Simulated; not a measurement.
# Ga2SiMn3Dy3, PBE: a self-consistent calculation at fixed positions

Program: an electronic-structure code (development build), plane waves with its own PAW datasets. The cell is disordered. It was generated, and needn't be a real material.

## Input

Lengths are in Å, energies in eV and positions fractional. Keys for the starting density, mixing and convergence are left out.

```yaml
crystal:
  lattice:
    - [5.590224, 0.356772, 1.001481]
    - [0.101641, 6.306165, 0.317606]
    - [0.775549, -0.703259, 5.829951]
  atoms:
    - { symbol: Ga, position: [0.470987, 0.457297, 0.506905] }
    - { symbol: Ga, position: [0.314418, 0.813168, 0.77417] }
    - { symbol: Si, position: [0.206822, 0.160412, 0.668599] }
    - { symbol: Mn, position: [0.771517, 0.044733, 0.746289] }
    - { symbol: Mn, position: [0.002348, 0.493696, 0.456297] }
    - { symbol: Mn, position: [0.115222, 0.476889, 0.970428] }
    - { symbol: Dy, position: [0.813816, 0.868219, 0.252986] }
    - { symbol: Dy, position: [0.624566, 0.507207, 0.931293] }
    - { symbol: Dy, position: [0.318477, 0.109524, 0.168677] }
kpoints:
  mp_grid: { grid: [4, 3, 3], shift: [0.5, 0.5, 0.0] }
magnetization:
  spin_polarized: false
scf:
  occupations: { method: fermi_dirac }
  lower_state_search: "off"
hamiltonian:
  pseudopotentials: { kind: paw }
  xc: pbe
basis:
  ecutwfc: 420
```

## Result

- Free energy: -51699.1351 eV per cell, -5744.3483 eV per atom (its zero depends on the PAW datasets)
- Energy extrapolated to zero smearing: -51697.9071 eV per cell
- Valence electrons: 135
- k-points at the start of the run: 18
- Spin: not polarised

Electrons near each atom are the smooth valence density's integral over a sphere (radii in Å: Ga 1.40, Si 1.40, Mn 1.40, Dy 1.40). The spheres may overlap, only waves up to 11 Å⁻¹ are summed, and the values aren't ionic charges.

| Atom | Electrons |
|---|---|
| Ga 1 | 12.01 |
| Ga 2 | 12.10 |
| Si 3 | 3.36 |
| Mn 4 | 14.10 |
| Mn 5 | 14.07 |
| Mn 6 | 14.37 |
| Dy 7 | 17.90 |
| Dy 8 | 17.97 |
| Dy 9 | 18.00 |

Long-wave Fourier components of the smooth valence density, as its integral over the cell times exp(-iG·r), in electrons:

| h k l | d, Å | Re | Im |
|---|---|---|---|
| 0 1 0 | 6.261 | -11.4 | 1.41 |
| 0 0 1 | 5.634 | 12.5 | 1.75 |
| 1 0 0 | 5.404 | -2.42 | 1.05 |
| 1 0 1 | 4.667 | -8.66 | -13.3 |
| 0 1 -1 | 4.407 | 3.33 | 9.45 |
| 1 1 0 | 4.339 | -12.1 | 9.11 |
| 0 1 1 | 3.999 | -0.43 | -9.75 |
| 1 -1 0 | 3.881 | 9.09 | 0.87 |
| 1 1 1 | 3.772 | 5.05 | 22.5 |
| 1 -1 1 | 3.713 | -13.3 | -26.9 |
| 1 0 -1 | 3.418 | -3.62 | 4.52 |
| 1 1 -1 | 3.179 | -10.7 | -41.8 |
| 0 2 0 | 3.131 | 45.1 | 7.48 |
| 1 0 2 | 2.880 | -11.0 | -4.23 |

This state isn't known to be the ground state.
